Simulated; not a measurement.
# KCrF6Na2, LDA: a self-consistent calculation at fixed positions

Program: an electronic-structure code (development build), plane waves with its own PAW datasets. The cell is a known structure type with other elements put in, then strained and with its atoms displaced. It was generated, and needn't be a real material.

## Input

Lengths are in Å, energies in eV and positions fractional. Keys for the starting density, mixing and convergence are left out.

```yaml
crystal:
  lattice:
    - [0.000699, 4.221925, 4.224113]
    - [4.224418, -0.002959, 4.227771]
    - [4.222069, 4.223233, -0.000609]
  atoms:
    - { symbol: K, position: [0.498784, 0.492025, 0.519603] }
    - { symbol: Cr, position: [0.997746, 0.004848, 0.995767] }
    - { symbol: F, position: [0.791905, 0.207529, 0.209518] }
    - { symbol: F, position: [0.186811, 0.780505, 0.21654] }
    - { symbol: F, position: [0.231676, 0.792457, 0.773536] }
    - { symbol: F, position: [0.786674, 0.228798, 0.774755] }
    - { symbol: F, position: [0.22561, 0.220446, 0.779142] }
    - { symbol: F, position: [0.789663, 0.800649, 0.177586] }
    - { symbol: Na, position: [0.235243, 0.232315, 0.272537] }
    - { symbol: Na, position: [0.761418, 0.745161, 0.748212] }
kpoints:
  mp_grid: { grid: [4, 4, 4], shift: [0.0, 0.5, 0.0] }
magnetization:
  spin_polarized: false
scf:
  occupations: { method: fermi_dirac }
  lower_state_search: "off"
hamiltonian:
  pseudopotentials: { kind: paw }
  xc: lda
basis:
  ecutwfc: 420
```

## Result

- Free energy: -12522.0128 eV per cell, -1252.2013 eV per atom (its zero depends on the PAW datasets)
- Energy extrapolated to zero smearing: -12521.8141 eV per cell
- Valence electrons: 83
- k-points at the start of the run: 32
- Spin: not polarised

Electrons near each atom are the smooth valence density's integral over a sphere (radii in Å: K 1.40, Cr 1.40, F 0.96, Na 1.40). The spheres may overlap, only waves up to 11 Å⁻¹ are summed, and the values aren't ionic charges.

| Atom | Electrons |
|---|---|
| K 1 | 8.03 |
| Cr 2 | 16.09 |
| F 3 | 6.75 |
| F 4 | 6.75 |
| F 5 | 6.72 |
| F 6 | 6.73 |
| F 7 | 6.72 |
| F 8 | 6.75 |
| Na 9 | 8.07 |
| Na 10 | 8.07 |

Long-wave Fourier components of the smooth valence density, as its integral over the cell times exp(-iG·r), in electrons:

| h k l | d, Å | Re | Im |
|---|---|---|---|
| 0 1 0 | 4.881 | 14.0 | -0.95 |
| 0 0 1 | 4.878 | 12.4 | 2.04 |
| 1 1 1 | 4.877 | 13.5 | 0.87 |
| 1 0 0 | 4.876 | 14.9 | 0.13 |
| 1 1 0 | 4.226 | 16.5 | 0.02 |
| 1 0 1 | 4.224 | 16.7 | 0.14 |
| 0 1 1 | 4.223 | 16.6 | -0.33 |
| 0 1 -1 | 2.989 | 18.8 | 3.98 |
| 1 2 1 | 2.988 | 18.7 | 2.09 |
| 1 -1 0 | 2.987 | 18.9 | -0.76 |
| 1 0 -1 | 2.986 | 18.7 | 5.18 |
| 2 1 1 | 2.986 | 19.2 | -1.92 |
| 1 1 2 | 2.986 | 18.8 | -0.91 |
| 1 2 0 | 2.550 | -0.85 | -0.23 |

This state isn't known to be the ground state.
